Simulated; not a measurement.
# TeCOH, PBE: a self-consistent calculation at fixed positions

Program: an electronic-structure code (development build), plane waves with its own PAW datasets. The system is an isolated atom, molecule or cluster in a periodic box.

## Input

Lengths are in Å, energies in eV and positions fractional. Keys for the starting density, mixing and convergence are left out.

```yaml
crystal:
  lattice:
    - [14.010451, 0.0, 0.0]
    - [0.0, 14.010451, 0.0]
    - [0.0, 0.0, 14.010451]
  atoms:
    - { symbol: Te, position: [0.5, 0.5, 0.5], spin: 1.0 }
    - { symbol: C, position: [0.621761274, 0.5, 0.584469512], spin: 0.0 }
    - { symbol: O, position: [0.689203171, 0.5, 0.631256014], spin: 0.0 }
    - { symbol: H, position: [0.405378651, 0.5, 0.565641718], spin: 0.0 }
kpoints:
  mp_grid: { grid: [1, 1, 1], shift: [0.0, 0.0, 0.0] }
magnetization:
  spin_polarized: true
scf:
  occupations: { method: fermi_dirac }
hamiltonian:
  pseudopotentials: { kind: paw }
  xc: pbe
basis:
  ecutwfc: 420
```

## Result

- Free energy: -7809.8688 eV per cell, -1952.4672 eV per atom (its zero depends on the PAW datasets)
- Energy extrapolated to zero smearing: -7809.8620 eV per cell
- Valence electrons: 27
- k-points at the start of the run: 1
- Spin: collinear
- Total spin moment of the cell: about 1.0 μB

Electrons near each atom are the smooth valence density's integral over a sphere (radii in Å: Te 1.40, C 1.06, O 0.95, H 0.66). The spheres may overlap, only waves up to 11 Å⁻¹ are summed, and the values aren't ionic charges. The spin moments are the program's own, from other spheres that don't overlap.

| Atom | Electrons | Spin moment, μB |
|---|---|---|
| Te 1 | 14.25 | 0.02 |
| C 2 | 4.86 | 0.10 |
| O 3 | 5.98 | 0.10 |
| H 4 | 0.70 | 0.09 |

Long-wave Fourier components of the smooth valence density, as its integral over the cell times exp(-iG·r), in electrons:

| h k l | d, Å | Re | Im |
|---|---|---|---|
| 0 0 1 | 14.011 | -23.8 | 6.77 |
| 0 1 0 | 14.011 | -26.3 | 0.00 |
| 1 0 0 | 14.011 | -21.3 | 7.70 |
| 0 1 1 | 9.907 | 23.1 | -6.63 |
| 0 1 -1 | 9.907 | 23.1 | 6.63 |
| 1 0 1 | 9.907 | 14.5 | -8.76 |
| 1 0 -1 | 9.907 | 24.7 | -2.17 |
| 1 1 0 | 9.907 | 20.7 | -7.55 |
| 1 -1 0 | 9.907 | 20.7 | -7.55 |
| 1 1 1 | 8.089 | -14.0 | 8.57 |
| 1 1 -1 | 8.089 | -24.0 | 2.13 |
| 1 -1 1 | 8.089 | -14.0 | 8.57 |
| 1 -1 -1 | 8.089 | -24.0 | 2.13 |
| 0 0 2 | 7.005 | 16.1 | -9.45 |

This state isn't known to be the ground state.
